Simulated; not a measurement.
# Cr2O2Br2, PBE +U with spin-orbit coupling: a self-consistent calculation at fixed positions

Program: an electronic-structure code (development build), plane waves with its own PAW datasets. The cell matches entry 1534386 of the Crystallography Open Database, at 0.980 times its volume per atom.

## Input

Lengths are in Å, energies in eV and positions fractional. Keys for the starting density, mixing and convergence are left out.

```yaml
crystal:
  lattice:
    - [3.836683, 0.0, 0.0]
    - [0.0, 3.209981, 0.0]
    - [0.0, 0.0, 8.303046]
  atoms:
    - { symbol: Cr, position: [0.25, 0.25, 0.102], spin: 3, spin_axis: [1.0, 0.0, 0.0] }
    - { symbol: Cr, position: [0.75, 0.75, 0.898], spin: 3, spin_axis: [1.0, 0.0, 0.0] }
    - { symbol: O, position: [0.25, 0.75, 0.965] }
    - { symbol: O, position: [0.75, 0.25, 0.035] }
    - { symbol: Br, position: [0.25, 0.75, 0.32] }
    - { symbol: Br, position: [0.75, 0.25, 0.68] }
kpoints:
  mp_grid: { grid: [5, 6, 2], shift: [0.5, 0.5, 0.0] }
magnetization:
  noncollinear: true
  spin_orbit: true
scf:
  occupations: { method: methfessel_paxton, width: 0.0828 }
hamiltonian:
  pseudopotentials: { kind: paw_fr }
  xc: pbe
  hubbard:
    projectors: all-electron-ortho-atomic
    sites: [{ species: Cr, l: d, u: 4.43, j: 0.84 }]
basis:
  ecutwfc: 420
```

## Result

- Free energy: -13457.1939 eV per cell, -2242.8656 eV per atom (its zero depends on the PAW datasets)
- Energy extrapolated to zero smearing: -13457.1939 eV per cell
- Valence electrons: 54
- k-points at the start of the run: 18
- Spin: spinor wavefunctions
- Total spin moment of the cell: about (6.0, 0.0, 0.0) μB

Electrons near each atom are the smooth valence density's integral over a sphere (radii in Å: Cr 1.40, O 0.95, Br 1.40). The spheres may overlap, only waves up to 11 Å⁻¹ are summed, and the values aren't ionic charges. The spin moments are the program's own, under a smooth weight round each atom that overlaps its neighbours', so an atom can show some of a neighbour's spin and they needn't add up to the total.

| Atom | Electrons | Spin moment (x, y, z), μB |
|---|---|---|
| Cr 1 | 13.91 | 2.61, 0.00, 0.00 |
| Cr 2 | 13.91 | 2.61, 0.00, 0.00 |
| O 3 | 5.81 | 0.51, 0.00, 0.00 |
| O 4 | 5.81 | 0.51, 0.00, 0.00 |
| Br 5 | 6.21 | 0.04, 0.00, 0.00 |
| Br 6 | 6.21 | 0.04, 0.00, 0.00 |

Eigenvalues of the Hubbard occupation matrices (spin and orbital together):

- Cr 1 3d: 0.07 0.08 0.09 0.24 0.29 0.32 0.37 0.98 0.99 0.99
- Cr 2 3d: 0.07 0.08 0.09 0.24 0.29 0.32 0.37 0.98 0.99 0.99

Long-wave Fourier components of the smooth valence density, as its integral over the cell times exp(-iG·r), in electrons:

| h k l | d, Å | Re | Im |
|---|---|---|---|
| 0 0 1 | 8.303 | 26.9 | 0.00 |
| 0 0 2 | 4.152 | 9.87 | 0.00 |
| 1 0 1 | 3.483 | -16.5 | 0.00 |
| 1 0 -1 | 3.483 | 16.5 | 0.00 |
| 0 1 1 | 2.994 | -7.79 | 0.00 |
| 0 1 -1 | 2.994 | 7.79 | 0.00 |
| 1 0 2 | 2.818 | -9.64 | 0.00 |
| 1 0 -2 | 2.818 | 9.64 | 0.00 |
| 0 0 3 | 2.768 | 5.38 | 0.00 |
| 0 1 2 | 2.539 | -22.2 | 0.00 |
| 0 1 -2 | 2.539 | 22.2 | 0.00 |
| 1 1 0 | 2.462 | -4.78 | 0.00 |
| 1 -1 0 | 2.462 | 4.78 | 0.00 |
| 1 1 1 | 2.360 | -6.53 | 0.00 |

This state isn't known to be the ground state.
